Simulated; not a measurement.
# Ba3V2O8, PBE: a self-consistent calculation at fixed positions

Program: an electronic-structure code (development build), plane waves with its own PAW datasets. The cell is strained, with displaced atoms. It was generated, and needn't be a real material.

## Input

Lengths are in Å, energies in eV and positions fractional. Keys for the starting density, mixing and convergence are left out.

```yaml
crystal:
  lattice:
    - [2.95049283, 1.64332054, 7.25434639]
    - [-2.834487, 1.63411061, 7.2092588]
    - [0.05002687, -3.34379496, 7.24740981]
  atoms:
    - { symbol: Ba, position: [0.96911651, 0.00765293, 0.01782509] }
    - { symbol: Ba, position: [0.78029322, 0.81265526, 0.79545048] }
    - { symbol: Ba, position: [0.17931281, 0.23776178, 0.2183716] }
    - { symbol: V, position: [0.59353861, 0.60239492, 0.58826087] }
    - { symbol: V, position: [0.42545824, 0.40895369, 0.40461074] }
    - { symbol: O, position: [0.6581021, 0.65854933, 0.68300093] }
    - { symbol: O, position: [0.36390476, 0.33861471, 0.30854882] }
    - { symbol: O, position: [0.70015344, 0.27456342, 0.71493346] }
    - { symbol: O, position: [0.74985513, 0.72222507, 0.2252897] }
    - { symbol: O, position: [0.25026463, 0.71953477, 0.75579974] }
    - { symbol: O, position: [0.29566083, 0.75101084, 0.25653182] }
    - { symbol: O, position: [0.75557651, 0.27532203, 0.27709935] }
    - { symbol: O, position: [0.29146034, 0.24359035, 0.77359599] }
kpoints:
  mp_grid: { grid: [4, 4, 4], shift: [0.0, 0.5, 0.5] }
magnetization:
  spin_polarized: false
scf:
  occupations: { method: fermi_dirac }
  lower_state_search: "off"
hamiltonian:
  pseudopotentials: { kind: paw }
  xc: pbe
basis:
  ecutwfc: 420
```

## Result

- Free energy: -28229.2243 eV per cell, -2171.4788 eV per atom (its zero depends on the PAW datasets)
- Energy extrapolated to zero smearing: -28229.2243 eV per cell
- Valence electrons: 104
- k-points at the start of the run: 32
- Spin: not polarised

Electrons near each atom are the smooth valence density's integral over a sphere (radii in Å: Ba 1.40, V 1.40, O 0.95). The spheres may overlap, only waves up to 11 Å⁻¹ are summed, and the values aren't ionic charges.

| Atom | Electrons |
|---|---|
| Ba 1 | 7.36 |
| Ba 2 | 7.36 |
| Ba 3 | 7.37 |
| V 4 | 15.79 |
| V 5 | 15.42 |
| O 6 | 5.84 |
| O 7 | 5.74 |
| O 8 | 5.80 |
| O 9 | 5.70 |
| O 10 | 5.74 |
| O 11 | 5.75 |
| O 12 | 5.80 |
| O 13 | 5.65 |

Long-wave Fourier components of the smooth valence density, as its integral over the cell times exp(-iG·r), in electrons:

| h k l | d, Å | Re | Im |
|---|---|---|---|
| 1 1 1 | 7.236 | 0.50 | 0.77 |
| 1 0 0 | 4.893 | -19.2 | 3.33 |
| 0 0 1 | 4.863 | -13.0 | -1.39 |
| 0 1 0 | 4.851 | -17.4 | -0.25 |
| 1 0 1 | 4.567 | 11.0 | -4.10 |
| 0 1 1 | 4.531 | 7.98 | 3.06 |
| 1 1 0 | 4.518 | 11.1 | 0.12 |
| 2 1 1 | 3.700 | -16.3 | 3.33 |
| 1 1 2 | 3.682 | -16.2 | 0.53 |
| 1 2 1 | 3.646 | -17.5 | -0.29 |
| 2 2 2 | 3.618 | -26.5 | 3.96 |
| 2 1 2 | 3.304 | 21.8 | 1.50 |
| 1 2 2 | 3.264 | 18.3 | -5.50 |
| 2 2 1 | 3.263 | 20.5 | -2.08 |

This state isn't known to be the ground state.
